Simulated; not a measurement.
# Ga6SePb, r2SCAN: a self-consistent calculation at fixed positions

Program: an electronic-structure code (development build), plane waves with its own PAW datasets. The cell is a known structure type with other elements put in, at an estimated volume. It was generated, and needn't be a real material.

## Input

Lengths are in Å, energies in eV and positions fractional. Keys for the starting density, mixing and convergence are left out.

```yaml
crystal:
  lattice:
    - [0.0, 4.740521, 4.740521]
    - [4.740521, 0.0, 4.740521]
    - [4.740521, 4.740521, 0.0]
  atoms:
    - { symbol: Ga, position: [0.75, 0.25, 0.25] }
    - { symbol: Ga, position: [0.25, 0.75, 0.25] }
    - { symbol: Ga, position: [0.25, 0.75, 0.75] }
    - { symbol: Ga, position: [0.75, 0.25, 0.75] }
    - { symbol: Ga, position: [0.25, 0.25, 0.75] }
    - { symbol: Ga, position: [0.75, 0.75, 0.25] }
    - { symbol: Se, position: [0.5, 0.5, 0.5] }
    - { symbol: Pb, position: [0.0, 0.0, 0.0] }
kpoints:
  mp_grid: { grid: [4, 4, 4], shift: [0.0, 0.0, 0.0] }
magnetization:
  spin_polarized: false
scf:
  occupations: { method: methfessel_paxton, width: 0.1535 }
  lower_state_search: "off"
hamiltonian:
  pseudopotentials: { kind: paw }
  xc: r2scan
basis:
  ecutwfc: 500
```

## Result

- Free energy: -40127.9881 eV per cell, -5015.9985 eV per atom (its zero depends on the PAW datasets)
- Energy extrapolated to zero smearing: -40127.9812 eV per cell
- Valence electrons: 108
- k-points at the start of the run: 8
- Spin: not polarised

Electrons near each atom are the smooth valence density's integral over a sphere (radii in Å: Ga 1.40, Se 1.40, Pb 1.40). The spheres may overlap, only waves up to 11 Å⁻¹ are summed, and the values aren't ionic charges.

| Atom | Electrons |
|---|---|
| Ga 1 | 12.11 |
| Ga 2 | 12.11 |
| Ga 3 | 12.11 |
| Ga 4 | 12.11 |
| Ga 5 | 12.11 |
| Ga 6 | 12.11 |
| Se 7 | 15.56 |
| Pb 8 | 12.84 |

Long-wave Fourier components of the smooth valence density, as its integral over the cell times exp(-iG·r), in electrons:

| h k l | d, Å | Re | Im |
|---|---|---|---|
| 0 0 1 | 5.474 | -2.72 | 0.00 |
| 0 1 0 | 5.474 | -2.72 | 0.00 |
| 1 0 0 | 5.474 | -2.72 | 0.00 |
| 1 1 1 | 5.474 | -2.72 | 0.00 |
| 0 1 1 | 4.740 | 45.8 | 0.00 |
| 1 0 1 | 4.740 | 45.8 | 0.00 |
| 1 1 0 | 4.740 | 45.8 | 0.00 |
| 0 1 -1 | 3.352 | 0.87 | 0.00 |
| 1 0 -1 | 3.352 | 0.87 | 0.00 |
| 1 1 2 | 3.352 | 0.87 | 0.00 |
| 1 2 1 | 3.352 | 0.87 | 0.00 |
| 1 -1 0 | 3.352 | 0.87 | 0.00 |
| 2 1 1 | 3.352 | 0.87 | 0.00 |
| 0 1 2 | 2.859 | -3.39 | 0.00 |

This state isn't known to be the ground state.
